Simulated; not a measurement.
# P4Sc4RbH, PBE: a self-consistent calculation at fixed positions

Program: an electronic-structure code (development build), plane waves with its own PAW datasets. The cell is a stack of two films. It was generated, and needn't be a real material.

## Input

Lengths are in Å, energies in eV and positions fractional. Keys for the starting density, mixing and convergence are left out.

```yaml
crystal:
  lattice:
    - [4.028345, -0.008389, 0.000397]
    - [2.006907, 3.536868, 0.002933]
    - [0.001548, 0.012305, 15.702414]
  atoms:
    - { symbol: P, position: [0.125781, 0.79029, 0.12417] }
    - { symbol: P, position: [0.460874, 0.138016, 0.292985] }
    - { symbol: P, position: [0.7677, 0.46216, 0.475548] }
    - { symbol: P, position: [0.111136, 0.82275, 0.641746] }
    - { symbol: Sc, position: [0.445142, 0.139274, 0.041915] }
    - { symbol: Sc, position: [0.787449, 0.498782, 0.213622] }
    - { symbol: Sc, position: [0.085234, 0.826731, 0.385101] }
    - { symbol: Sc, position: [0.431061, 0.165788, 0.563018] }
    - { symbol: Rb, position: [0.587163, 0.225299, 0.781703] }
    - { symbol: H, position: [0.23532, 0.90372, 0.914738] }
kpoints:
  mp_grid: { grid: [5, 5, 2], shift: [0.0, 0.0, 0.5] }
magnetization:
  spin_polarized: false
scf:
  occupations: { method: fermi_dirac }
  lower_state_search: "off"
hamiltonian:
  pseudopotentials: { kind: paw }
  xc: pbe
basis:
  ecutwfc: 420
```

## Result

- Free energy: -14857.8376 eV per cell, -1485.7838 eV per atom (its zero depends on the PAW datasets)
- Energy extrapolated to zero smearing: -14857.7610 eV per cell
- Valence electrons: 74
- k-points at the start of the run: 25
- Spin: not polarised

Electrons near each atom are the smooth valence density's integral over a sphere (radii in Å: P 1.39, Sc 1.40, Rb 1.40, H 0.66). The spheres may overlap, only waves up to 11 Å⁻¹ are summed, and the values aren't ionic charges.

| Atom | Electrons |
|---|---|
| P 1 | 4.61 |
| P 2 | 4.61 |
| P 3 | 4.54 |
| P 4 | 4.47 |
| Sc 5 | 9.36 |
| Sc 6 | 9.59 |
| Sc 7 | 9.49 |
| Sc 8 | 9.59 |
| Rb 9 | 7.51 |
| H 10 | 0.56 |

Long-wave Fourier components of the smooth valence density, as its integral over the cell times exp(-iG·r), in electrons:

| h k l | d, Å | Re | Im |
|---|---|---|---|
| 0 0 1 | 15.702 | -8.32 | -12.2 |
| 0 0 2 | 7.851 | 0.66 | -7.88 |
| 0 0 3 | 5.234 | -1.38 | -3.15 |
| 0 0 4 | 3.926 | 2.26 | -9.20 |
| 0 1 0 | 3.541 | 6.78 | -7.59 |
| 1 0 0 | 3.508 | -7.98 | -1.88 |
| 1 1 0 | 3.495 | -2.30 | 9.51 |
| 0 1 1 | 3.455 | 7.04 | 1.90 |
| 0 1 -1 | 3.453 | -8.15 | -8.63 |
| 1 0 -1 | 3.424 | -7.50 | 9.84 |
| 1 0 1 | 3.423 | -2.33 | -5.94 |
| 1 1 1 | 3.413 | -11.9 | -0.96 |
| 1 1 -1 | 3.411 | 3.67 | -3.32 |
| 0 1 2 | 3.230 | 2.50 | -1.70 |

This state isn't known to be the ground state.
